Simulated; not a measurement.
# Ag3Ca3As3, a composed functional: a self-consistent calculation at fixed positions

Program: an electronic-structure code (development build), plane waves with its own PAW datasets. The cell is disordered. It was generated, and needn't be a real material.

## Input

Lengths are in Å, energies in eV and positions fractional. Keys for the starting density, mixing and convergence are left out.

```yaml
crystal:
  lattice:
    - [7.007721, 1.170082, 0.077153]
    - [0.202852, 6.088541, -0.094449]
    - [-0.222748, 0.708427, 4.840895]
  atoms:
    - { symbol: Ag, position: [0.553535, 0.811182, 0.932388] }
    - { symbol: Ag, position: [0.013374, 0.655689, 0.890953] }
    - { symbol: Ag, position: [0.193059, 0.355099, 0.532665] }
    - { symbol: Ca, position: [0.759854, 0.941016, 0.426674] }
    - { symbol: Ca, position: [0.437566, 0.293448, 0.043915] }
    - { symbol: Ca, position: [0.786393, 0.444292, 0.329754] }
    - { symbol: As, position: [0.166714, 0.798183, 0.388361] }
    - { symbol: As, position: [0.840638, 0.196972, 0.869675] }
    - { symbol: As, position: [0.185499, 0.003917, 0.914845] }
kpoints:
  mp_grid: { grid: [3, 3, 4], shift: [0.5, 0.0, 0.0] }
magnetization:
  spin_polarized: false
scf:
  occupations: { method: fermi_dirac }
  lower_state_search: "off"
hamiltonian:
  pseudopotentials: { kind: paw }
  xc: { exchange: { rpw86: 0.59, slater: 0.41 }, correlation: pbe }
basis:
  ecutwfc: 420
```

## Result

- Free energy: -42507.2950 eV per cell, -4723.0328 eV per atom (its zero depends on the PAW datasets)
- Energy extrapolated to zero smearing: -42507.2230 eV per cell
- Valence electrons: 132
- k-points at the start of the run: 19
- Spin: not polarised

Electrons near each atom are the smooth valence density's integral over a sphere (radii in Å: Ag 1.40, Ca 1.40, As 1.40). The spheres may overlap, only waves up to 11 Å⁻¹ are summed, and the values aren't ionic charges.

| Atom | Electrons |
|---|---|
| Ag 1 | 18.07 |
| Ag 2 | 18.07 |
| Ag 3 | 18.09 |
| Ca 4 | 8.59 |
| Ca 5 | 8.52 |
| Ca 6 | 8.59 |
| As 7 | 13.94 |
| As 8 | 14.12 |
| As 9 | 14.13 |

Long-wave Fourier components of the smooth valence density, as the integral over the cell of the density times exp(-iG·r), in electrons:

| h k l | d, Å | Re | Im |
|---|---|---|---|
| 1 0 0 | 6.961 | 21.3 | -11.2 |
| 0 1 0 | 5.920 | 5.89 | 8.39 |
| 1 1 0 | 5.035 | -6.80 | 2.13 |
| 0 0 1 | 4.854 | 18.1 | 15.5 |
| 1 -1 0 | 4.121 | -9.42 | 1.03 |
| 1 0 -1 | 4.052 | -11.3 | 2.74 |
| 0 1 1 | 4.024 | 14.9 | 14.8 |
| 1 0 1 | 3.915 | -8.35 | 18.6 |
| 1 1 1 | 3.655 | 5.90 | -20.9 |
| 0 1 -1 | 3.532 | 10.8 | 4.66 |
| 2 0 0 | 3.481 | -11.1 | -19.4 |
| 1 1 -1 | 3.353 | -0.80 | -5.49 |
| 1 -1 -1 | 3.334 | 4.41 | -9.46 |
| 2 1 0 | 3.303 | 15.9 | 17.1 |

This state isn't known to be the ground state.
